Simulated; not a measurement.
# O7As2Mg2, r2SCAN: a self-consistent calculation at fixed positions

Program: an electronic-structure code (development build), plane waves with its own PAW datasets. The cell is strained, with displaced atoms. It was generated, and needn't be a real material.

## Input

Lengths are in Å, energies in eV and positions fractional. Keys for the starting density, mixing and convergence are left out.

```yaml
crystal:
  lattice:
    - [3.203393, 4.270626, -0.058207]
    - [3.275353, -4.326319, 0.014738]
    - [1.154367, 0.029971, -4.629218]
  atoms:
    - { symbol: O, position: [0.41313, 0.06722, 0.304692] }
    - { symbol: O, position: [0.925583, 0.590666, 0.706877] }
    - { symbol: O, position: [0.612099, 0.933243, 0.710925] }
    - { symbol: O, position: [0.046197, 0.397829, 0.30066] }
    - { symbol: As, position: [0.202971, 0.236936, 0.093056] }
    - { symbol: As, position: [0.74986, 0.73709, 0.913713] }
    - { symbol: O, position: [0.410373, 0.40838, 0.746925] }
    - { symbol: O, position: [0.582522, 0.596201, 0.238929] }
    - { symbol: O, position: [0.998753, 0.976657, 0.024774] }
    - { symbol: Mg, position: [0.258258, 0.666957, 0.520165] }
    - { symbol: Mg, position: [0.694972, 0.299205, 0.494373] }
kpoints:
  mp_grid: { grid: [4, 4, 4], shift: [0.0, 0.5, 0.5] }
magnetization:
  spin_polarized: false
scf:
  occupations: { method: methfessel_paxton, width: 0.0188 }
  lower_state_search: "off"
hamiltonian:
  pseudopotentials: { kind: paw }
  xc: r2scan
basis:
  ecutwfc: 500
```

## Result

- Free energy: -17564.2461 eV per cell, -1596.7496 eV per atom (its zero depends on the PAW datasets)
- Energy extrapolated to zero smearing: -17564.2461 eV per cell
- Valence electrons: 92
- k-points at the start of the run: 32
- Spin: not polarised

Electrons near each atom are the smooth valence density's integral over a sphere (radii in Å: O 0.95, As 1.40, Mg 1.40). The spheres may overlap, only waves up to 11 Å⁻¹ are summed, and the values aren't ionic charges.

| Atom | Electrons |
|---|---|
| O 1 | 5.64 |
| O 2 | 5.93 |
| O 3 | 5.78 |
| O 4 | 5.89 |
| As 5 | 16.04 |
| As 6 | 16.59 |
| O 7 | 5.77 |
| O 8 | 5.91 |
| O 9 | 5.98 |
| Mg 10 | 9.87 |
| Mg 11 | 9.86 |

Long-wave Fourier components of the smooth valence density, as the integral over the cell of the density times exp(-iG·r), in electrons:

| h k l | d, Å | Re | Im |
|---|---|---|---|
| 0 1 0 | 5.119 | -9.39 | -0.14 |
| 1 0 0 | 5.019 | -2.51 | 1.50 |
| 0 0 1 | 4.621 | 3.12 | -0.30 |
| 1 -1 0 | 4.298 | 14.4 | 0.72 |
| 1 0 1 | 3.820 | -4.30 | -1.08 |
| 0 1 1 | 3.815 | -6.01 | 0.01 |
| 1 -1 1 | 3.174 | 37.2 | 0.53 |
| 0 1 -1 | 3.142 | 25.0 | 4.32 |
| 1 1 0 | 3.137 | -15.3 | -0.61 |
| 1 -1 -1 | 3.120 | 34.9 | 1.81 |
| 1 0 -1 | 3.093 | 22.0 | 3.18 |
| 1 1 1 | 2.960 | -33.1 | -7.08 |
| 1 -2 0 | 2.627 | 5.24 | -2.12 |
| 2 -1 0 | 2.586 | 8.82 | 1.80 |

This state isn't known to be the ground state.
